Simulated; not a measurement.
# SnYbNi2, PBEsol: a self-consistent calculation at fixed positions

Program: an electronic-structure code (development build), plane waves with its own PAW datasets. The cell is disordered. It was generated, and needn't be a real material.

## Input

Lengths are in Å, energies in eV and positions fractional. Keys for the starting density, mixing and convergence are left out.

```yaml
crystal:
  lattice:
    - [3.619636, 0.036068, 0.489824]
    - [0.022443, 4.03703, 0.213735]
    - [-0.237039, -0.398662, 4.845964]
  atoms:
    - { symbol: Sn, position: [0.500455, 0.667425, 0.32845] }
    - { symbol: Yb, position: [0.934705, 0.81605, 0.774941] }
    - { symbol: Ni, position: [0.421439, 0.324395, 0.908314] }
    - { symbol: Ni, position: [0.018074, 0.129994, 0.277329] }
kpoints:
  mp_grid: { grid: [5, 5, 4], shift: [0.5, 0.5, 0.0] }
magnetization:
  spin_polarized: false
scf:
  occupations: { method: fermi_dirac }
  lower_state_search: "off"
hamiltonian:
  pseudopotentials: { kind: paw }
  xc: pbesol
basis:
  ecutwfc: 420
```

## Result

- Free energy: -31236.2293 eV per cell, -7809.0573 eV per atom (its zero depends on the PAW datasets)
- Energy extrapolated to zero smearing: -31236.1381 eV per cell
- Valence electrons: 74
- k-points at the start of the run: 51
- Spin: not polarised

Electrons near each atom are the smooth valence density's integral over a sphere (radii in Å: Sn 1.40, Yb 1.40, Ni 1.38). The spheres may overlap, only waves up to 11 Å⁻¹ are summed, and the values aren't ionic charges.

| Atom | Electrons |
|---|---|
| Sn 1 | 12.45 |
| Yb 2 | 22.23 |
| Ni 3 | 17.63 |
| Ni 4 | 17.62 |

Long-wave Fourier components of the smooth valence density, as its integral over the cell times exp(-iG·r), in electrons:

| h k l | d, Å | Re | Im |
|---|---|---|---|
| 0 0 1 | 4.848 | 8.64 | 3.22 |
| 0 1 0 | 4.040 | 6.24 | 1.39 |
| 1 0 0 | 3.639 | 8.89 | -1.41 |
| 0 1 -1 | 3.153 | 8.13 | -7.37 |
| 0 1 1 | 3.057 | -15.7 | -12.1 |
| 1 0 1 | 3.037 | -10.7 | -1.93 |
| 1 0 -1 | 2.798 | -1.79 | -5.79 |
| 1 1 0 | 2.738 | 11.2 | 11.6 |
| 1 -1 0 | 2.671 | 35.1 | -3.06 |
| 1 1 1 | 2.429 | -38.1 | 6.63 |
| 1 -1 1 | 2.426 | 32.7 | -7.62 |
| 0 0 2 | 2.424 | -23.5 | 24.9 |
| 1 1 -1 | 2.342 | 31.2 | 26.0 |
| 1 -1 -1 | 2.261 | -17.9 | -14.2 |

This state isn't known to be the ground state.
